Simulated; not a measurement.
# Ba2Au2Sb2, a composed functional: a self-consistent calculation at fixed positions

Program: an electronic-structure code (development build), plane waves with its own PAW datasets. The cell is strained, with displaced atoms. It was generated, and needn't be a real material.

## Input

Lengths are in Å, energies in eV and positions fractional. Keys for the starting density, mixing and convergence are left out.

```yaml
crystal:
  lattice:
    - [2.353088, 4.06471, 0.004084]
    - [-2.339345, 4.056775, -0.005559]
    - [0.018911, -0.00167, 9.223105]
  atoms:
    - { symbol: Ba, position: [0.954657, 0.030456, 1.6e-05] }
    - { symbol: Ba, position: [0.008459, 0.034573, 0.506469] }
    - { symbol: Au, position: [0.338267, 0.351603, 0.221969] }
    - { symbol: Au, position: [0.686706, 0.660456, 0.722317] }
    - { symbol: Sb, position: [0.262736, 0.307809, 0.737739] }
    - { symbol: Sb, position: [0.713151, 0.653267, 0.306224] }
kpoints:
  mp_grid: { grid: [5, 5, 2], shift: [0.0, 0.5, 0.0] }
magnetization:
  spin_polarized: false
scf:
  occupations: { method: fermi_dirac, width: 0.0324 }
  lower_state_search: "off"
hamiltonian:
  pseudopotentials: { kind: paw }
  xc:
    exchange: { pbe: { weight: 1.0, kappa: 0.736, mu: 0.2399 } }
    correlation: lyp
basis:
  ecutwfc: 420
```

## Result

- Free energy: -51249.1024 eV per cell, -8541.5171 eV per atom (its zero depends on the PAW datasets)
- Energy extrapolated to zero smearing: -51249.1005 eV per cell
- Valence electrons: 88
- k-points at the start of the run: 26
- Spin: not polarised

Electrons near each atom are the smooth valence density's integral over a sphere (radii in Å: Ba 1.40, Au 1.40, Sb 1.40). The spheres may overlap, only waves up to 11 Å⁻¹ are summed, and the values aren't ionic charges.

| Atom | Electrons |
|---|---|
| Ba 1 | 7.36 |
| Ba 2 | 7.49 |
| Au 3 | 17.89 |
| Au 4 | 18.08 |
| Sb 5 | 13.49 |
| Sb 6 | 13.27 |

Long-wave Fourier components of the smooth valence density, as the integral over the cell of the density times exp(-iG·r), in electrons:

| h k l | d, Å | Re | Im |
|---|---|---|---|
| 0 0 1 | 9.223 | -5.95 | 1.17 |
| 0 0 2 | 4.612 | -37.4 | -5.23 |
| 1 0 0 | 4.069 | -6.26 | 1.93 |
| 1 1 0 | 4.061 | -20.6 | -2.77 |
| 0 1 0 | 4.057 | -16.2 | -2.86 |
| 1 0 1 | 3.727 | -3.68 | -1.96 |
| 0 1 -1 | 3.719 | 6.63 | -8.99 |
| 1 0 -1 | 3.718 | 4.33 | -8.95 |
| 1 1 -1 | 3.717 | -8.22 | 13.8 |
| 1 1 1 | 3.716 | 15.7 | 2.85 |
| 0 1 1 | 3.708 | -2.27 | -3.21 |
| 0 0 3 | 3.074 | 9.77 | -3.94 |
| 1 0 2 | 3.056 | 12.6 | 4.40 |
| 0 1 -2 | 3.052 | 32.6 | -0.67 |

This state isn't known to be the ground state.
